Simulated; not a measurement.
# Cu2O4Ga2, a composed functional: a self-consistent calculation at fixed positions

Program: an electronic-structure code (development build), plane waves with its own PAW datasets. The cell is a slab in vacuum. It was generated, and needn't be a real material.

## Input

Lengths are in Å, energies in eV and positions fractional. Keys for the starting density, mixing and convergence are left out.

```yaml
crystal:
  lattice:
    - [2.978606, 0.0, 0.0]
    - [1.433286, 2.67251, 0.0]
    - [0.0, 0.0, 25.97362437]
  atoms:
    - { symbol: Cu, position: [0.324843, 0.335172, 0.53923025], spin: 1.0 }
    - { symbol: Cu, position: [0.675031, 0.689823, 0.32725506], spin: -1.0 }
    - { symbol: O, position: [0.290406, 0.304127, 0.47167697] }
    - { symbol: O, position: [0.54557, 0.714232, 0.67274494] }
    - { symbol: O, position: [0.20876, 0.385641, 0.60390111] }
    - { symbol: O, position: [0.53595, 0.723424, 0.39614667] }
    - { symbol: Ga, position: [0.978617, 0.011218, 0.43110693] }
    - { symbol: Ga, position: [0.919198, 0.070626, 0.63414527] }
kpoints:
  mp_grid: { grid: [7, 7, 1], shift: [0.5, 0.5, 0.0] }
magnetization:
  spin_polarized: true
scf:
  occupations: { method: fermi_dirac }
hamiltonian:
  pseudopotentials: { kind: paw }
  xc: { exchange: r2scan, correlation: pbe }
efield:
  axis: 3
  dipole_correction: true
  amplitude: 0.265
basis:
  ecutwfc: 500
```

## Result

- Free energy: -23112.3667 eV per cell, -2889.0458 eV per atom (its zero depends on the PAW datasets)
- Energy extrapolated to zero smearing: -23112.3304 eV per cell
- Valence electrons: 88
- k-points at the start of the run: 25
- Spin: collinear
- Total spin moment of the cell: about 0.5 μB

Electrons near each atom are the smooth valence density's integral over a sphere (radii in Å: Cu 1.40, O 0.95, Ga 1.40). The spheres may overlap, only waves up to 11 Å⁻¹ are summed, and the values aren't ionic charges. The spin moments are the program's own, from other spheres that don't overlap.

| Atom | Electrons | Spin moment, μB |
|---|---|---|
| Cu 1 | 19.61 | 0.06 |
| Cu 2 | 18.50 | 0.00 |
| O 3 | 5.85 | 0.00 |
| O 4 | 5.65 | 0.36 |
| O 5 | 5.99 | 0.05 |
| O 6 | 5.90 | 0.00 |
| Ga 7 | 13.14 | 0.00 |
| Ga 8 | 13.27 | 0.00 |

Long-wave Fourier components of the smooth valence density, as its integral over the cell times exp(-iG·r), in electrons:

| h k l | d, Å | Re | Im |
|---|---|---|---|
| 0 0 1 | 25.974 | -65.6 | -3.66 |
| 0 0 2 | 12.987 | 17.9 | 0.84 |
| 0 0 3 | 8.658 | 16.5 | 5.98 |
| 0 0 4 | 6.493 | -17.3 | -8.12 |
| 0 0 5 | 5.195 | -1.66 | 1.77 |
| 0 0 6 | 4.329 | 12.3 | 6.06 |
| 0 0 7 | 3.711 | -2.37 | -4.42 |
| 0 0 8 | 3.247 | -15.7 | -9.29 |
| 0 0 9 | 2.886 | 22.5 | 25.0 |
| 0 1 0 | 2.672 | -2.15 | -1.81 |
| 0 1 1 | 2.659 | 17.8 | 12.2 |
| 0 1 -1 | 2.659 | -15.2 | 6.43 |
| 1 0 0 | 2.625 | -4.66 | -0.72 |
| 0 1 2 | 2.618 | -21.5 | -22.3 |

This state isn't known to be the ground state.
